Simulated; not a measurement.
# Co2K2Te2, r2SCAN with spin-orbit coupling: a self-consistent calculation at fixed positions

Program: an electronic-structure code (development build), plane waves with its own PAW datasets. The cell is a known structure type with other elements put in, at an estimated volume. It was generated, and needn't be a real material.

## Input

Lengths are in Å, energies in eV and positions fractional. Keys for the starting density, mixing and convergence are left out.

```yaml
crystal:
  lattice:
    - [2.182234, 3.779737, 0.0]
    - [-2.182234, 3.779737, 0.0]
    - [0.0, 0.0, 9.736873]
  atoms:
    - { symbol: Co, position: [0.3333, 0.3334, 0.75], spin: 3, spin_axis: [-0.55855, 0.44351, -0.70094] }
    - { symbol: Co, position: [0.6666, 0.6667, 0.25], spin: 3, spin_axis: [-0.55855, 0.44351, -0.70094] }
    - { symbol: K, position: [0.0, 0.0, 0.0] }
    - { symbol: K, position: [0.0, 0.0, 0.5] }
    - { symbol: Te, position: [0.3333, 0.3334, 0.25] }
    - { symbol: Te, position: [0.6666, 0.6667, 0.75] }
kpoints:
  mp_grid: { grid: [5, 5, 2], shift: [0.0, 0.0, 0.5] }
magnetization:
  noncollinear: true
  spin_orbit: true
scf:
  occupations: { method: fermi_dirac }
hamiltonian:
  pseudopotentials: { kind: paw_fr }
  xc: r2scan
basis:
  ecutwfc: 500
```

## Result

- Free energy: -27313.2334 eV per cell, -4552.2056 eV per atom (its zero depends on the PAW datasets)
- Energy extrapolated to zero smearing: -27313.2243 eV per cell
- Valence electrons: 84
- k-points at the start of the run: 50
- Spin: spinor wavefunctions
- Total spin moment of the cell: about (-2.2, 1.8, -2.8) μB

Electrons near each atom are the smooth valence density's integral over a sphere (radii in Å: Co 1.39, K 1.40, Te 1.40). The spheres may overlap, only waves up to 11 Å⁻¹ are summed, and the values aren't ionic charges. The spin moments are the program's own, under a smooth weight round each atom that overlaps its neighbours', so an atom can show some of a neighbour's spin and they needn't add up to the total.

| Atom | Electrons | Spin moment (x, y, z), μB |
|---|---|---|
| Co 1 | 16.46 | -0.98, 0.78, -1.24 |
| Co 2 | 16.46 | -0.98, 0.78, -1.24 |
| K 3 | 7.87 | 0.00, 0.00, 0.00 |
| K 4 | 7.87 | -0.01, 0.00, -0.01 |
| Te 5 | 14.38 | -0.02, 0.01, -0.02 |
| Te 6 | 14.38 | -0.02, 0.01, -0.02 |

Long-wave Fourier components of the smooth valence density, as its integral over the cell times exp(-iG·r), in electrons:

| h k l | d, Å | Re | Im |
|---|---|---|---|
| 0 0 1 | 9.737 | 0.03 | 0.00 |
| 0 0 2 | 4.868 | -41.9 | 0.00 |
| 0 1 0 | 3.780 | -13.1 | 0.01 |
| 1 0 0 | 3.780 | -13.1 | -0.01 |
| 1 1 0 | 3.780 | -13.1 | 0.00 |
| 0 1 1 | 3.524 | 4.90 | 0.00 |
| 0 1 -1 | 3.524 | -4.84 | 0.00 |
| 1 0 1 | 3.524 | 4.90 | 0.00 |
| 1 0 -1 | 3.524 | -4.84 | 0.00 |
| 1 1 1 | 3.524 | -4.84 | 0.00 |
| 1 1 -1 | 3.524 | 4.90 | 0.00 |
| 0 0 3 | 3.246 | -0.13 | 0.00 |
| 0 1 2 | 2.986 | 32.0 | -0.01 |
| 0 1 -2 | 2.986 | 31.9 | -0.01 |

This state isn't known to be the ground state.
